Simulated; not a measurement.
# Ba2Tb2Zn2Te6, r2SCAN: a self-consistent calculation at fixed positions

Program: an electronic-structure code (development build), plane waves with its own PAW datasets. The cell is a known structure type with other elements put in, at an estimated volume. It was generated, and needn't be a real material.

## Input

Lengths are in Å, energies in eV and positions fractional. Keys for the starting density, mixing and convergence are left out.

```yaml
crystal:
  lattice:
    - [4.270614, 0.0, 0.0]
    - [2.135307, -8.10807, 0.0]
    - [0.0, 0.0, -11.322486]
  atoms:
    - { symbol: Ba, position: [0.74394, 0.51212, 0.75] }
    - { symbol: Ba, position: [0.25606, 0.48788, 0.25] }
    - { symbol: Tb, position: [0.0, 0.0, 0.0] }
    - { symbol: Tb, position: [0.0, 0.0, 0.5] }
    - { symbol: Zn, position: [0.4603, 0.0794, 0.75] }
    - { symbol: Zn, position: [0.5397, 0.9206, 0.25] }
    - { symbol: Te, position: [0.3767, 0.2466, 0.94239] }
    - { symbol: Te, position: [0.6233, 0.7534, 0.44239] }
    - { symbol: Te, position: [0.6233, 0.7534, 0.05761] }
    - { symbol: Te, position: [0.3767, 0.2466, 0.55761] }
    - { symbol: Te, position: [0.05892, 0.88216, 0.75] }
    - { symbol: Te, position: [0.94108, 0.11784, 0.25] }
kpoints:
  mp_grid: { grid: [4, 3, 2], shift: [0.0, 0.0, 0.0] }
magnetization:
  spin_polarized: false
scf:
  occupations: { method: fermi_dirac }
  lower_state_search: standard
hamiltonian:
  pseudopotentials: { kind: paw }
  xc: r2scan
basis:
  ecutwfc: 500
```

## Result

- Free energy: -80468.0694 eV per cell, -6705.6725 eV per atom (its zero depends on the PAW datasets)
- Energy extrapolated to zero smearing: -80467.8639 eV per cell
- Valence electrons: 178
- k-points at the start of the run: 14
- Spin: not polarised

Electrons near each atom are the smooth valence density's integral over a sphere (radii in Å: Ba 1.40, Tb 1.40, Zn 1.40, Te 1.40). The spheres may overlap, only waves up to 11 Å⁻¹ are summed, and the values aren't ionic charges.

| Atom | Electrons |
|---|---|
| Ba 1 | 7.30 |
| Ba 2 | 7.30 |
| Tb 3 | 16.93 |
| Tb 4 | 16.93 |
| Zn 5 | 11.35 |
| Zn 6 | 11.35 |
| Te 7 | 14.29 |
| Te 8 | 14.29 |
| Te 9 | 14.29 |
| Te 10 | 14.29 |
| Te 11 | 14.32 |
| Te 12 | 14.32 |

Long-wave Fourier components of the smooth valence density, as its integral over the cell times exp(-iG·r), in electrons:

| h k l | d, Å | Re | Im |
|---|---|---|---|
| 0 1 0 | 8.108 | 61.1 | 0.00 |
| 0 1 1 | 6.592 | 10.4 | 0.00 |
| 0 1 -1 | 6.592 | -10.4 | 0.00 |
| 0 0 2 | 5.661 | 10.7 | 0.00 |
| 0 1 2 | 4.642 | 6.26 | 0.00 |
| 0 1 -2 | 4.642 | 6.26 | 0.00 |
| 1 0 0 | 4.130 | -2.63 | 0.00 |
| 1 1 0 | 4.130 | -2.63 | 0.00 |
| 0 2 0 | 4.054 | 3.84 | 0.00 |
| 1 0 1 | 3.880 | 14.6 | 0.00 |
| 1 0 -1 | 3.880 | -14.6 | 0.00 |
| 1 1 1 | 3.880 | -14.6 | 0.00 |
| 1 1 -1 | 3.880 | 14.6 | 0.00 |
| 0 2 1 | 3.817 | -4.72 | 0.00 |

This state isn't known to be the ground state.
